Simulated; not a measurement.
# Y2In2O6, a composed functional: a self-consistent calculation at fixed positions

Program: an electronic-structure code (development build), plane waves with its own PAW datasets. The cell is a known structure type with other elements put in, then strained and with its atoms displaced. It was generated, and needn't be a real material.

## Input

Lengths are in Å, energies in eV and positions fractional. Keys for the starting density, mixing and convergence are left out.

```yaml
crystal:
  lattice:
    - [2.027199, 3.439, -0.086956]
    - [-2.080846, 3.469973, -0.121084]
    - [0.097559, -0.343364, 11.134336]
  atoms:
    - { symbol: "Y", position: [0.008127, 0.977994, 0.002502] }
    - { symbol: "Y", position: [0.980249, 0.007091, 0.496808] }
    - { symbol: In, position: [0.337485, 0.332319, 0.249065] }
    - { symbol: In, position: [0.680054, 0.669373, 0.75081] }
    - { symbol: O, position: [0.996281, 0.007187, 0.245008] }
    - { symbol: O, position: [0.995557, 0.986694, 0.751904] }
    - { symbol: O, position: [0.332033, 0.332806, 0.082994] }
    - { symbol: O, position: [0.66193, 0.664946, 0.587366] }
    - { symbol: O, position: [0.329481, 0.330306, 0.423098] }
    - { symbol: O, position: [0.64964, 0.674051, 0.923355] }
kpoints:
  mp_grid: { grid: [3, 3, 1], shift: [0, 0, 0] }
magnetization:
  spin_polarized: false
scf:
  occupations: { method: methfessel_paxton, width: 0.011 }
hamiltonian:
  pseudopotentials: { kind: paw }
  xc:
    exchange: pbe
    correlation: pbe
    exx: { coeff: 0.405, omega: 0.312 }
basis:
  ecutwfc: 420
```

## Result

The hybrid ran on the mesh above. Its free energy and density were then corrected to a 5×5×2 mesh, by adding the change that a PBE run showed between the two meshes.

- Free energy: -22324.0580 eV per cell, -2232.4058 eV per atom (its zero depends on the PAW datasets)
- Valence electrons: 84
- k-points at the start of the run: 5
- Spin: not polarised

Electrons near each atom are the smooth valence density's integral over a sphere (radii in Å: Y 1.40, In 1.40, O 0.95). The spheres may overlap, only waves up to 11 Å⁻¹ are summed, and the values aren't ionic charges.

| Atom | Electrons |
|---|---|
| Y 1 | 8.55 |
| Y 2 | 8.52 |
| In 3 | 11.96 |
| In 4 | 12.06 |
| O 5 | 5.65 |
| O 6 | 5.65 |
| O 7 | 5.81 |
| O 8 | 5.82 |
| O 9 | 5.76 |
| O 10 | 5.77 |

Long-wave Fourier components of the smooth valence density, as the integral over the cell of the density times exp(-iG·r), in electrons:

| h k l | d, Å | Re | Im |
|---|---|---|---|
| 0 0 1 | 11.118 | 0.51 | -0.19 |
| 0 0 2 | 5.559 | -4.11 | -0.82 |
| 0 0 3 | 3.706 | -0.50 | -0.72 |
| 0 1 0 | 3.552 | 4.08 | 0.84 |
| 1 0 0 | 3.507 | 3.62 | 0.70 |
| 1 1 0 | 3.449 | 3.19 | 1.60 |
| 0 1 -1 | 3.429 | 24.0 | 1.63 |
| 1 0 -1 | 3.361 | 22.5 | -1.14 |
| 1 1 -1 | 3.353 | -21.3 | 0.65 |
| 0 1 1 | 3.340 | -23.1 | 1.25 |
| 1 0 1 | 3.328 | -22.7 | -0.76 |
| 1 1 1 | 3.239 | 21.4 | -0.89 |
| 0 1 -2 | 3.057 | 3.94 | -0.28 |
| 1 1 -2 | 3.014 | 4.27 | -0.14 |

This state isn't known to be the ground state.
